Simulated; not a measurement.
# Si2Nd2Cu2, r2SCAN: a self-consistent calculation at fixed positions

Program: an electronic-structure code (development build), plane waves with its own PAW datasets. The cell is a known structure type with other elements put in, at an estimated volume. It was generated, and needn't be a real material.

## Input

Lengths are in Å, energies in eV and positions fractional. Keys for the starting density, mixing and convergence are left out.

```yaml
crystal:
  lattice:
    - [4.32802333, 0.0, 0.0]
    - [-2.16401166, 3.74817845, 0.0]
    - [0.0, 0.0, 7.5086069]
  atoms:
    - { symbol: Si, position: [0.3333, 0.6667, 0.75] }
    - { symbol: Si, position: [0.6666, 0.3333, 0.25] }
    - { symbol: Nd, position: [0.0, 0.0, 0.0] }
    - { symbol: Nd, position: [0.0, 0.0, 0.5] }
    - { symbol: Cu, position: [0.3333, 0.6667, 0.25] }
    - { symbol: Cu, position: [0.6666, 0.3333, 0.75] }
kpoints:
  mp_grid: { grid: [5, 5, 3], shift: [0.0, 0.0, 0.5] }
magnetization:
  spin_polarized: false
scf:
  occupations: { method: fermi_dirac, width: 0.0233 }
  lower_state_search: standard
hamiltonian:
  pseudopotentials: { kind: paw }
  xc: r2scan
basis:
  ecutwfc: 500
```

## Result

- Free energy: -29228.6170 eV per cell, -4871.4362 eV per atom (its zero depends on the PAW datasets)
- Energy extrapolated to zero smearing: -29228.5936 eV per cell
- Valence electrons: 74
- k-points at the start of the run: 18
- Spin: not polarised

Electrons near each atom are the smooth valence density's integral over a sphere (radii in Å: Si 1.40, Nd 1.40, Cu 1.40). The spheres may overlap, only waves up to 11 Å⁻¹ are summed, and the values aren't ionic charges.

| Atom | Electrons |
|---|---|
| Si 1 | 3.45 |
| Si 2 | 3.45 |
| Nd 3 | 11.52 |
| Nd 4 | 11.52 |
| Cu 5 | 18.59 |
| Cu 6 | 18.59 |

Long-wave Fourier components of the smooth valence density, as its integral over the cell times exp(-iG·r), in electrons:

| h k l | d, Å | Re | Im |
|---|---|---|---|
| 0 0 2 | 3.754 | -18.8 | 0.00 |
| 0 1 0 | 3.748 | -1.20 | 0.00 |
| 1 0 0 | 3.748 | -1.21 | -0.01 |
| 1 -1 0 | 3.748 | -1.21 | -0.01 |
| 0 1 1 | 3.354 | 23.9 | 0.00 |
| 0 1 -1 | 3.354 | -23.9 | 0.00 |
| 1 0 1 | 3.354 | -23.9 | -0.01 |
| 1 0 -1 | 3.354 | 23.9 | 0.01 |
| 1 -1 1 | 3.354 | 23.9 | 0.01 |
| 1 -1 -1 | 3.354 | -23.9 | -0.01 |
| 0 1 2 | 2.652 | 25.4 | 0.00 |
| 0 1 -2 | 2.652 | 25.4 | 0.00 |
| 1 0 2 | 2.652 | 25.4 | 0.00 |
| 1 0 -2 | 2.652 | 25.4 | 0.00 |

This state isn't known to be the ground state.
